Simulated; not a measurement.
# Ge4La4, r2SCAN: a self-consistent calculation at fixed positions

Program: an electronic-structure code (development build), plane waves with its own PAW datasets. The cell is strained, with displaced atoms. It was generated, and needn't be a real material.

## Input

Lengths are in Å, energies in eV and positions fractional. Keys for the starting density, mixing and convergence are left out.

```yaml
crystal:
  lattice:
    - [4.420099, -0.026132, 0.12458]
    - [2.249503, -6.943927, 0.002977]
    - [-0.184315, -0.058124, -6.872799]
  atoms:
    - { symbol: Ge, position: [0.417647, 0.185846, 0.4447] }
    - { symbol: Ge, position: [0.619028, 0.829105, 0.949788] }
    - { symbol: Ge, position: [0.590218, 0.817349, 0.586502] }
    - { symbol: Ge, position: [0.413868, 0.203828, 0.037235] }
    - { symbol: La, position: [0.016658, 0.921688, 0.232534] }
    - { symbol: La, position: [0.962608, 0.047499, 0.719586] }
    - { symbol: La, position: [0.259581, 0.556914, 0.746797] }
    - { symbol: La, position: [0.760684, 0.450696, 0.221161] }
kpoints:
  mp_grid: { grid: [4, 3, 3], shift: [0.0, 0.0, 0.5] }
magnetization:
  spin_polarized: false
scf:
  occupations: { method: fermi_dirac, width: 0.0939 }
  lower_state_search: "off"
hamiltonian:
  pseudopotentials: { kind: paw }
  xc: r2scan
basis:
  ecutwfc: 500
```

## Result

- Free energy: -42276.1871 eV per cell, -5284.5234 eV per atom (its zero depends on the PAW datasets)
- Energy extrapolated to zero smearing: -42276.1030 eV per cell
- Valence electrons: 100
- k-points at the start of the run: 19
- Spin: not polarised

Electrons near each atom are the smooth valence density's integral over a sphere (radii in Å: Ge 1.40, La 1.40). The spheres may overlap, only waves up to 11 Å⁻¹ are summed, and the values aren't ionic charges.

| Atom | Electrons |
|---|---|
| Ge 1 | 13.01 |
| Ge 2 | 13.23 |
| Ge 3 | 13.20 |
| Ge 4 | 13.02 |
| La 5 | 8.29 |
| La 6 | 8.38 |
| La 7 | 8.24 |
| La 8 | 8.20 |

Long-wave Fourier components of the smooth valence density, as its integral over the cell times exp(-iG·r), in electrons:

| h k l | d, Å | Re | Im |
|---|---|---|---|
| 0 1 0 | 6.930 | 19.8 | 0.83 |
| 0 0 1 | 6.864 | 2.35 | 3.37 |
| 0 1 1 | 4.920 | -16.3 | 2.59 |
| 0 1 -1 | 4.835 | 13.0 | -2.20 |
| 1 1 0 | 4.222 | -21.7 | 6.41 |
| 1 0 0 | 4.192 | -25.2 | 3.18 |
| 1 1 -1 | 3.675 | -2.38 | 3.83 |
| 1 0 -1 | 3.673 | -0.69 | 5.09 |
| 1 1 1 | 3.522 | -1.30 | 0.15 |
| 1 0 1 | 3.489 | -0.10 | -0.25 |
| 0 2 0 | 3.465 | -14.4 | 4.33 |
| 0 0 2 | 3.432 | 12.1 | -6.06 |
| 1 2 0 | 3.212 | 8.46 | 1.40 |
| 1 -1 0 | 3.172 | 12.2 | -0.02 |

This state isn't known to be the ground state.
